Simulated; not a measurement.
# PrO2, r2SCAN: a self-consistent calculation at fixed positions

Program: an electronic-structure code (development build), plane waves with its own PAW datasets. The cell is a known structure type with other elements put in, at an estimated volume. It was generated, and needn't be a real material.

## Input

Lengths are in Å, energies in eV and positions fractional. Keys for the starting density, mixing and convergence are left out.

```yaml
crystal:
  lattice:
    - [0.0, 2.73642313, 2.73642313]
    - [2.73642313, 0.0, 2.73642313]
    - [2.73642313, 2.73642313, 0.0]
  atoms:
    - { symbol: Pr, position: [0.0, 0.0, 0.0], spin: 1.0 }
    - { symbol: O, position: [0.25, 0.25, 0.25] }
    - { symbol: O, position: [0.75, 0.75, 0.75] }
kpoints:
  mp_grid: { grid: [6, 6, 6], shift: [0.0, 0.0, 0.0] }
magnetization:
  spin_polarized: true
scf:
  occupations: { method: fermi_dirac, width: 0.0394 }
hamiltonian:
  pseudopotentials: { kind: paw }
  xc: r2scan
basis:
  ecutwfc: 500
```

## Result

- Free energy: -8090.7443 eV per cell, -2696.9148 eV per atom (its zero depends on the PAW datasets)
- Energy extrapolated to zero smearing: -8090.7411 eV per cell
- Valence electrons: 25
- k-points at the start of the run: 112 (the crystal's symmetry wasn't imposed)
- Spin: collinear
- Total spin moment of the cell: about 1.0 μB

Electrons near each atom are the smooth valence density's integral over a sphere (radii in Å: Pr 1.40, O 0.95). The spheres may overlap, only waves up to 11 Å⁻¹ are summed, and the values aren't ionic charges. The spin moments are the program's own, from other spheres that don't overlap.

| Atom | Electrons | Spin moment, μB |
|---|---|---|
| Pr 1 | 10.41 | 1.20 |
| O 2 | 5.69 | -0.13 |
| O 3 | 5.69 | -0.13 |

Long-wave Fourier components of the smooth valence density, as its integral over the cell times exp(-iG·r), in electrons:

| h k l | d, Å | Re | Im |
|---|---|---|---|
| 0 0 1 | 3.160 | 5.94 | 0.00 |
| 0 1 0 | 3.160 | 5.94 | 0.00 |
| 1 0 0 | 3.160 | 5.95 | 0.00 |
| 1 1 1 | 3.160 | 5.95 | 0.00 |
| 0 1 1 | 2.736 | -3.76 | 0.00 |
| 1 0 1 | 2.736 | -3.75 | 0.00 |
| 1 1 0 | 2.736 | -3.75 | 0.00 |
| 0 1 -1 | 1.935 | 7.86 | 0.00 |
| 1 0 -1 | 1.935 | 7.84 | 0.00 |
| 1 1 2 | 1.935 | 7.84 | 0.00 |
| 1 -1 0 | 1.935 | 7.84 | 0.00 |
| 1 2 1 | 1.935 | 7.84 | 0.00 |
| 2 1 1 | 1.935 | 7.81 | 0.00 |
| 0 1 2 | 1.650 | 0.95 | 0.00 |

This state isn't known to be the ground state. An open f shell has many self-consistent states, and a run often ends in a higher one.
